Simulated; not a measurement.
# Al4Sr2, r2SCAN: a self-consistent calculation at fixed positions

Program: an electronic-structure code (development build), plane waves with its own PAW datasets. The cell is a known structure type with other elements put in, then strained and with its atoms displaced. It was generated, and needn't be a real material.

## Input

Lengths are in Å, energies in eV and positions fractional. Keys for the starting density, mixing and convergence are left out.

```yaml
crystal:
  lattice:
    - [0.021799, 4.082419, 4.085342]
    - [4.129535, 0.001654, 4.105487]
    - [4.159519, 4.132547, -0.02833]
  atoms:
    - { symbol: Al, position: [0.656196, 0.631098, 0.606458] }
    - { symbol: Al, position: [0.129245, 0.60562, 0.656807] }
    - { symbol: Al, position: [0.62697, 0.592865, 0.124262] }
    - { symbol: Al, position: [0.585942, 0.121348, 0.656379] }
    - { symbol: Sr, position: [0.039697, 0.047015, 0.948029] }
    - { symbol: Sr, position: [0.245973, 0.260746, 0.247278] }
kpoints:
  mp_grid: { grid: [4, 4, 4], shift: [0.5, 0.5, 0.5] }
magnetization:
  spin_polarized: false
scf:
  occupations: { method: fermi_dirac }
  lower_state_search: "off"
hamiltonian:
  pseudopotentials: { kind: paw }
  xc: r2scan
basis:
  ecutwfc: 500
```

## Result

- Free energy: -9272.8093 eV per cell, -1545.4682 eV per atom (its zero depends on the PAW datasets)
- Energy extrapolated to zero smearing: -9272.7664 eV per cell
- Valence electrons: 32
- k-points at the start of the run: 32
- Spin: not polarised

Electrons near each atom are the smooth valence density's integral over a sphere (radii in Å: Al 1.40, Sr 1.40). The spheres may overlap, only waves up to 11 Å⁻¹ are summed, and the values aren't ionic charges.

| Atom | Electrons |
|---|---|
| Al 1 | 1.96 |
| Al 2 | 2.03 |
| Al 3 | 1.98 |
| Al 4 | 2.03 |
| Sr 5 | 8.18 |
| Sr 6 | 8.13 |

Long-wave Fourier components of the smooth valence density, as its integral over the cell times exp(-iG·r), in electrons:

| h k l | d, Å | Re | Im |
|---|---|---|---|
| 0 0 1 | 4.795 | 4.84 | -2.12 |
| 1 1 1 | 4.751 | 5.02 | 2.80 |
| 0 1 0 | 4.749 | 3.63 | -7.07 |
| 1 0 0 | 4.718 | 4.62 | -6.54 |
| 0 1 1 | 4.133 | -0.03 | 0.50 |
| 1 1 0 | 4.109 | -1.47 | -2.98 |
| 1 0 1 | 4.106 | 0.28 | 0.22 |
| 1 1 2 | 2.932 | 8.88 | 0.17 |
| 0 1 -1 | 2.922 | 8.00 | -3.07 |
| 1 0 -1 | 2.917 | 8.05 | -2.38 |
| 1 2 1 | 2.912 | 8.19 | -2.34 |
| 1 -1 0 | 2.895 | 8.67 | 0.42 |
| 2 1 1 | 2.888 | 8.22 | -1.55 |
| 0 1 2 | 2.502 | 3.65 | 5.11 |

This state isn't known to be the ground state.
